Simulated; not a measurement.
# AsO6ISr2, PBEsol: a self-consistent calculation at fixed positions

Program: an electronic-structure code (development build), plane waves with its own PAW datasets. The cell is a known structure type with other elements put in, at an estimated volume. It was generated, and needn't be a real material.

## Input

Lengths are in Å, energies in eV and positions fractional. Keys for the starting density, mixing and convergence are left out.

```yaml
crystal:
  lattice:
    - [0.0, 4.337817, 4.337817]
    - [4.337817, 0.0, 4.337817]
    - [4.337817, 4.337817, 0.0]
  atoms:
    - { symbol: As, position: [0.0, 0.0, 0.0] }
    - { symbol: O, position: [0.75, 0.25, 0.25] }
    - { symbol: O, position: [0.25, 0.75, 0.25] }
    - { symbol: O, position: [0.25, 0.75, 0.75] }
    - { symbol: O, position: [0.75, 0.25, 0.75] }
    - { symbol: O, position: [0.25, 0.25, 0.75] }
    - { symbol: O, position: [0.75, 0.75, 0.25] }
    - { symbol: I, position: [0.5, 0.5, 0.5] }
    - { symbol: Sr, position: [0.25, 0.25, 0.25] }
    - { symbol: Sr, position: [0.75, 0.75, 0.75] }
kpoints:
  mp_grid: { grid: [4, 4, 4], shift: [0.0, 0.0, 0.0] }
magnetization:
  spin_polarized: false
scf:
  occupations: { method: fermi_dirac, width: 0.0392 }
  lower_state_search: "off"
hamiltonian:
  pseudopotentials: { kind: paw }
  xc: pbesol
basis:
  ecutwfc: 420
```

## Result

- Free energy: -22594.2230 eV per cell, -2259.4223 eV per atom (its zero depends on the PAW datasets)
- Energy extrapolated to zero smearing: -22594.2197 eV per cell
- Valence electrons: 88
- k-points at the start of the run: 8
- Spin: not polarised

Electrons near each atom are the smooth valence density's integral over a sphere (radii in Å: As 1.40, O 0.95, I 1.40, Sr 1.40). The spheres may overlap, only waves up to 11 Å⁻¹ are summed, and the values aren't ionic charges.

| Atom | Electrons |
|---|---|
| As 1 | 13.81 |
| O 2 | 5.54 |
| O 3 | 5.54 |
| O 4 | 5.54 |
| O 5 | 5.54 |
| O 6 | 5.54 |
| O 7 | 5.54 |
| I 8 | 15.01 |
| Sr 9 | 7.88 |
| Sr 10 | 7.88 |

Long-wave Fourier components of the smooth valence density, as its integral over the cell times exp(-iG·r), in electrons:

| h k l | d, Å | Re | Im |
|---|---|---|---|
| 0 0 1 | 5.009 | -0.93 | 0.00 |
| 0 1 0 | 5.009 | -0.93 | 0.00 |
| 1 0 0 | 5.009 | -0.93 | 0.00 |
| 1 1 1 | 5.009 | -0.93 | 0.00 |
| 0 1 1 | 4.338 | 22.1 | 0.00 |
| 1 0 1 | 4.338 | 22.1 | 0.00 |
| 1 1 0 | 4.338 | 22.1 | 0.00 |
| 0 1 -1 | 3.067 | 20.3 | 0.00 |
| 1 0 -1 | 3.067 | 20.3 | 0.00 |
| 1 1 2 | 3.067 | 20.3 | 0.00 |
| 1 2 1 | 3.067 | 20.3 | 0.00 |
| 1 -1 0 | 3.067 | 20.3 | 0.00 |
| 2 1 1 | 3.067 | 20.3 | 0.00 |
| 0 1 2 | 2.616 | 0.24 | 0.00 |

This state isn't known to be the ground state.
